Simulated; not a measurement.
# PdS2, r2SCAN: a self-consistent calculation at fixed positions

Program: an electronic-structure code (development build), plane waves with its own PAW datasets. The cell is a known structure type with other elements put in, at an estimated volume. It was generated, and needn't be a real material.

## Input

Lengths are in Å, energies in eV and positions fractional. Keys for the starting density, mixing and convergence are left out.

```yaml
crystal:
  lattice:
    - [1.646765, 2.852277, 0.0]
    - [-1.646765, 2.852277, 0.0]
    - [0.0, -1.901518, 6.048062]
  atoms:
    - { symbol: Pd, position: [0.0, 0.0, 0.0] }
    - { symbol: S, position: [0.25, 0.25, 0.75] }
    - { symbol: S, position: [0.75, 0.75, 0.25] }
kpoints:
  mp_grid: { grid: [6, 6, 3], shift: [0.5, 0.5, 0.0] }
magnetization:
  spin_polarized: false
scf:
  occupations: { method: fermi_dirac }
  lower_state_search: "off"
hamiltonian:
  pseudopotentials: { kind: paw }
  xc: r2scan
basis:
  ecutwfc: 500
```

## Result

- Free energy: -8797.6421 eV per cell, -2932.5474 eV per atom (its zero depends on the PAW datasets)
- Energy extrapolated to zero smearing: -8797.6275 eV per cell
- Valence electrons: 30
- k-points at the start of the run: 33
- Spin: not polarised

Electrons near each atom are the smooth valence density's integral over a sphere (radii in Å: Pd 1.40, S 1.32). The spheres may overlap, only waves up to 11 Å⁻¹ are summed, and the values aren't ionic charges.

| Atom | Electrons |
|---|---|
| Pd 1 | 17.47 |
| S 2 | 5.24 |
| S 3 | 5.24 |

Long-wave Fourier components of the smooth valence density, as the integral over the cell of the density times exp(-iG·r), in electrons:

| h k l | d, Å | Re | Im |
|---|---|---|---|
| 0 0 1 | 6.048 | 15.9 | 0.00 |
| 0 0 2 | 3.024 | 6.48 | 0.00 |
| 0 1 0 | 2.818 | 11.0 | 0.00 |
| 1 0 0 | 2.818 | 11.0 | 0.00 |
| 1 1 -1 | 2.818 | 11.0 | 0.00 |
| 0 1 -1 | 2.721 | 6.37 | 0.00 |
| 1 0 -1 | 2.721 | 6.37 | 0.00 |
| 1 1 0 | 2.721 | 6.38 | 0.00 |
| 0 1 1 | 2.415 | 12.6 | 0.00 |
| 1 0 1 | 2.415 | 12.6 | 0.00 |
| 1 1 -2 | 2.415 | 12.6 | 0.00 |
| 0 1 -2 | 2.243 | 8.58 | 0.00 |
| 1 0 -2 | 2.243 | 8.58 | 0.00 |
| 1 1 1 | 2.243 | 8.58 | 0.00 |

This state isn't known to be the ground state.
